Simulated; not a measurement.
# S2Be2O8, r2SCAN: a self-consistent calculation at fixed positions

Program: an electronic-structure code (development build), plane waves with its own PAW datasets. The cell is strained, with displaced atoms. It was generated, and needn't be a real material.

## Input

Lengths are in Å, energies in eV and positions fractional. Keys for the starting density, mixing and convergence are left out.

```yaml
crystal:
  lattice:
    - [-2.263026, 2.250129, 3.411284]
    - [4.503348, -0.023584, 0.000572]
    - [2.215858, 6.67379, -3.392134]
  atoms:
    - { symbol: S, position: [0.990749, 0.980444, 0.010768] }
    - { symbol: S, position: [0.505012, 0.001414, 0.497762] }
    - { symbol: Be, position: [0.134889, 0.257023, 0.626403] }
    - { symbol: Be, position: [0.611755, 0.241031, 0.129118] }
    - { symbol: O, position: [0.309106, 0.992279, 0.056254] }
    - { symbol: O, position: [0.804781, 0.003094, 0.553754] }
    - { symbol: O, position: [0.379869, 0.116234, 0.63257] }
    - { symbol: O, position: [0.870257, 0.106609, 0.128927] }
    - { symbol: O, position: [0.083727, 0.254906, 0.809688] }
    - { symbol: O, position: [0.595445, 0.269393, 0.312725] }
    - { symbol: O, position: [0.25048, 0.632194, 0.502665] }
    - { symbol: O, position: [0.742345, 0.64472, 0.000185] }
kpoints:
  mp_grid: { grid: [5, 5, 3], shift: [0.0, 0.0, 0.0] }
magnetization:
  spin_polarized: false
scf:
  occupations: { method: fermi_dirac }
  lower_state_search: "off"
hamiltonian:
  pseudopotentials: { kind: paw }
  xc: r2scan
basis:
  ecutwfc: 500
```

## Result

- Free energy: -6548.3921 eV per cell, -545.6993 eV per atom (its zero depends on the PAW datasets)
- Energy extrapolated to zero smearing: -6548.3921 eV per cell
- Valence electrons: 64
- k-points at the start of the run: 38
- Spin: not polarised

Electrons near each atom are the smooth valence density's integral over a sphere (radii in Å: S 1.32, Be 1.31, O 0.95). The spheres may overlap, only waves up to 11 Å⁻¹ are summed, and the values aren't ionic charges.

| Atom | Electrons |
|---|---|
| S 1 | 9.84 |
| S 2 | 9.72 |
| Be 3 | 5.93 |
| Be 4 | 5.55 |
| O 5 | 6.04 |
| O 6 | 6.09 |
| O 7 | 5.97 |
| O 8 | 6.06 |
| O 9 | 5.94 |
| O 10 | 6.04 |
| O 11 | 6.04 |
| O 12 | 6.12 |

Long-wave Fourier components of the smooth valence density, as the integral over the cell of the density times exp(-iG·r), in electrons:

| h k l | d, Å | Re | Im |
|---|---|---|---|
| 0 0 1 | 7.451 | -0.10 | -0.19 |
| 1 0 0 | 4.055 | -0.48 | 0.75 |
| 1 -1 0 | 3.873 | 0.06 | 0.54 |
| 0 1 1 | 3.843 | 1.09 | 1.08 |
| 0 1 0 | 3.757 | 16.4 | -9.83 |
| 1 -1 -1 | 3.756 | 16.9 | -11.4 |
| 1 0 1 | 3.740 | 17.5 | 9.23 |
| 0 0 2 | 3.725 | 15.5 | -11.3 |
| 1 0 -1 | 3.407 | 1.58 | 0.24 |
| 1 -1 1 | 3.186 | 6.05 | -0.34 |
| 0 1 2 | 3.153 | 5.52 | 0.97 |
| 0 1 -1 | 3.015 | 0.26 | 1.00 |
| 1 -1 -2 | 3.000 | -0.16 | 0.70 |
| 1 0 2 | 2.909 | -0.65 | 0.34 |

This state isn't known to be the ground state.
